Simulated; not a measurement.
# Ag2AsKO4, Hartree-Fock: a self-consistent calculation at fixed positions

Program: an electronic-structure code (development build), plane waves with its own PAW datasets. The cell is strained, with displaced atoms. It was generated, and needn't be a real material.

## Input

Lengths are in Å, energies in eV and positions fractional. Keys for the starting density, mixing and convergence are left out.

```yaml
crystal:
  lattice:
    - [-2.958064, 2.959644, 3.542219]
    - [2.961737, -2.962928, 3.548018]
    - [2.95484, 2.959703, -3.544956]
  atoms:
    - { symbol: Ag, position: [0.266678, 0.74772, 0.495513] }
    - { symbol: Ag, position: [0.756409, 0.252405, 0.500477] }
    - { symbol: As, position: [0.996556, 0.990301, 0.005679] }
    - { symbol: K, position: [0.503086, 0.499614, 0.989756] }
    - { symbol: O, position: [0.028379, 0.694675, 0.993272] }
    - { symbol: O, position: [0.29589, 0.309051, 0.330179] }
    - { symbol: O, position: [0.685823, 0.027159, 0.99952] }
    - { symbol: O, position: [0.963484, 0.96446, 0.660984] }
kpoints:
  mp_grid: { grid: [2, 2, 3], shift: [0, 0, 0] }
magnetization:
  spin_polarized: false
scf:
  occupations: { method: fermi_dirac, width: 0.0522 }
hamiltonian:
  pseudopotentials: { kind: paw }
  xc: hf
basis:
  ecutwfc: 420
```

## Result

The hybrid ran on the mesh above. Its free energy and density were then corrected to a 4×4×4 mesh, by adding the change that a PBE run showed between the two meshes.

- Free energy: -23643.1082 eV per cell, -2955.3885 eV per atom (its zero depends on the PAW datasets)
- Valence electrons: 86
- k-points at the start of the run: 8
- Spin: not polarised

Electrons near each atom are the smooth valence density's integral over a sphere (radii in Å: Ag 1.40, As 1.40, K 1.40, O 0.95). The spheres may overlap, only waves up to 11 Å⁻¹ are summed, and the values aren't ionic charges.

| Atom | Electrons |
|---|---|
| Ag 1 | 17.97 |
| Ag 2 | 17.95 |
| As 3 | 16.50 |
| K 4 | 7.83 |
| O 5 | 5.94 |
| O 6 | 5.86 |
| O 7 | 5.84 |
| O 8 | 5.81 |

Long-wave Fourier components of the smooth valence density, as its integral over the cell times exp(-iG·r), in electrons:

| h k l | d, Å | Re | Im |
|---|---|---|---|
| 0 1 -1 | 4.546 | 12.5 | 1.33 |
| 0 1 0 | 4.545 | 11.6 | 1.02 |
| 1 0 0 | 4.542 | 11.2 | 0.52 |
| 1 0 -1 | 4.540 | 13.5 | 0.91 |
| 1 -1 0 | 4.187 | -7.35 | 1.95 |
| 0 0 1 | 4.182 | -7.32 | -0.27 |
| 1 1 -1 | 3.545 | -14.9 | 3.07 |
| 1 -1 1 | 2.960 | 30.9 | -2.51 |
| 1 -1 -1 | 2.958 | 29.9 | -2.69 |
| 0 2 -1 | 2.707 | 36.3 | -11.7 |
| 1 1 0 | 2.704 | 35.9 | 11.8 |
| 1 1 -2 | 2.704 | 36.3 | 11.0 |
| 2 0 -1 | 2.704 | 37.1 | -16.7 |
| 1 -2 1 | 2.482 | 0.60 | 8.15 |

This state isn't known to be the ground state.
